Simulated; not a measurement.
# Tb2Ru2As2O2, a composed functional: a self-consistent calculation at fixed positions

Program: an electronic-structure code (development build), plane waves with its own PAW datasets. The cell is strained, with displaced atoms. It was generated, and needn't be a real material.

## Input

Lengths are in Å, energies in eV and positions fractional. Keys for the starting density, mixing and convergence are left out.

```yaml
crystal:
  lattice:
    - [4.079402, 0.103273, 0.021925]
    - [0.103273, 3.857502, 0.105797]
    - [0.04396, 0.212126, 7.901819]
  atoms:
    - { symbol: Tb, position: [0.240158, 0.181534, 0.171395] }
    - { symbol: Tb, position: [0.789169, 0.73965, 0.866479] }
    - { symbol: Ru, position: [0.772771, 0.280408, 0.478279] }
    - { symbol: Ru, position: [0.2294, 0.709918, 0.501966] }
    - { symbol: As, position: [0.276114, 0.285282, 0.675007] }
    - { symbol: As, position: [0.75916, 0.762465, 0.33477] }
    - { symbol: O, position: [0.671066, 0.2337, 0.008797] }
    - { symbol: O, position: [0.238695, 0.797264, 0.019957] }
kpoints:
  mp_grid: { grid: [5, 5, 3], shift: [0.5, 0.0, 0.5] }
magnetization:
  spin_polarized: false
scf:
  occupations: { method: fermi_dirac, width: 0.0127 }
  lower_state_search: standard
hamiltonian:
  pseudopotentials: { kind: paw }
  xc: { exchange: r2scan, correlation: pbe }
basis:
  ecutwfc: 500
```

## Result

- Free energy: -42552.7491 eV per cell, -5319.0936 eV per atom (its zero depends on the PAW datasets)
- Energy extrapolated to zero smearing: -42552.7476 eV per cell
- Valence electrons: 112
- k-points at the start of the run: 38
- Spin: not polarised

Electrons near each atom are the smooth valence density's integral over a sphere (radii in Å: Tb 1.40, Ru 1.40, As 1.40, O 0.95). The spheres may overlap, only waves up to 11 Å⁻¹ are summed, and the values aren't ionic charges.

| Atom | Electrons |
|---|---|
| Tb 1 | 17.12 |
| Tb 2 | 16.80 |
| Ru 3 | 15.75 |
| Ru 4 | 15.80 |
| As 5 | 14.79 |
| As 6 | 15.09 |
| O 7 | 5.74 |
| O 8 | 5.81 |

Long-wave Fourier components of the smooth valence density, as its integral over the cell times exp(-iG·r), in electrons:

| h k l | d, Å | Re | Im |
|---|---|---|---|
| 0 0 1 | 7.893 | -11.5 | -4.87 |
| 1 0 0 | 4.075 | 4.17 | -0.92 |
| 0 0 2 | 3.946 | 11.8 | 4.00 |
| 0 1 0 | 3.849 | 0.05 | 1.05 |
| 1 0 1 | 3.634 | -2.27 | 0.56 |
| 1 0 -1 | 3.608 | -1.96 | 1.83 |
| 0 1 1 | 3.536 | 7.45 | -6.11 |
| 0 1 -1 | 3.389 | 11.3 | 10.1 |
| 1 1 0 | 2.873 | -14.1 | 3.72 |
| 1 0 2 | 2.848 | -38.9 | 9.48 |
| 0 1 2 | 2.833 | -36.1 | 2.21 |
| 1 0 -2 | 2.822 | 39.9 | 0.77 |
| 1 1 1 | 2.741 | -20.0 | -3.37 |
| 1 -1 0 | 2.729 | 13.5 | -8.91 |

This state isn't known to be the ground state.
